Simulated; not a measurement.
# La2Si4Al2, a composed functional: a self-consistent calculation at fixed positions

Program: an electronic-structure code (development build), plane waves with its own PAW datasets. The cell is strained, with displaced atoms. It was generated, and needn't be a real material.

## Input

Lengths are in Å, energies in eV and positions fractional. Keys for the starting density, mixing and convergence are left out.

```yaml
crystal:
  lattice:
    - [2.014885, 3.377318, -0.015516]
    - [-2.14294, 3.451251, 0.016411]
    - [-0.087024, 0.001409, 11.493424]
  atoms:
    - { symbol: La, position: [0.961821, 0.969613, 0.188663] }
    - { symbol: La, position: [0.980605, 0.010297, 0.801335] }
    - { symbol: Si, position: [0.298828, 0.35243, 0.990383] }
    - { symbol: Si, position: [0.653562, 0.679587, 0.007772] }
    - { symbol: Si, position: [0.288702, 0.365484, 0.343085] }
    - { symbol: Si, position: [0.679773, 0.692621, 0.636634] }
    - { symbol: Al, position: [0.330025, 0.344206, 0.591499] }
    - { symbol: Al, position: [0.661226, 0.653682, 0.420481] }
kpoints:
  mp_grid: { grid: [5, 5, 2], shift: [0.0, 0.0, 0.0] }
magnetization:
  spin_polarized: false
scf:
  occupations: { method: fermi_dirac }
  lower_state_search: "off"
hamiltonian:
  pseudopotentials: { kind: paw }
  xc: { exchange: r2scan, correlation: pbe }
basis:
  ecutwfc: 500
```

## Result

- Free energy: -16169.1561 eV per cell, -2021.1445 eV per atom (its zero depends on the PAW datasets)
- Energy extrapolated to zero smearing: -16169.1130 eV per cell
- Valence electrons: 44
- k-points at the start of the run: 26
- Spin: not polarised

Electrons near each atom are the smooth valence density's integral over a sphere (radii in Å: La 1.40, Si 1.40, Al 1.40). The spheres may overlap, only waves up to 11 Å⁻¹ are summed, and the values aren't ionic charges.

| Atom | Electrons |
|---|---|
| La 1 | 8.32 |
| La 2 | 8.29 |
| Si 3 | 3.63 |
| Si 4 | 3.66 |
| Si 5 | 3.62 |
| Si 6 | 3.77 |
| Al 7 | 2.29 |
| Al 8 | 2.24 |

Long-wave Fourier components of the smooth valence density, as the integral over the cell of the density times exp(-iG·r), in electrons:

| h k l | d, Å | Re | Im |
|---|---|---|---|
| 0 0 1 | 11.492 | 5.32 | 0.15 |
| 0 0 2 | 5.746 | -6.27 | -1.04 |
| 0 0 3 | 3.831 | -2.61 | -0.21 |
| 0 1 0 | 3.608 | 5.77 | 1.20 |
| 1 0 0 | 3.493 | 6.54 | 1.46 |
| 0 1 1 | 3.456 | 3.44 | 0.65 |
| 0 1 -1 | 3.430 | 3.63 | -0.54 |
| 1 1 0 | 3.413 | 4.93 | 2.42 |
| 1 0 -1 | 3.354 | 4.19 | 0.30 |
| 1 0 1 | 3.330 | 2.22 | 0.32 |
| 1 1 -1 | 3.272 | 0.55 | 0.47 |
| 1 1 1 | 3.271 | 5.60 | 1.13 |
| 0 1 2 | 3.074 | -5.16 | -0.65 |
| 0 1 -2 | 3.038 | -9.23 | 0.74 |

This state isn't known to be the ground state.
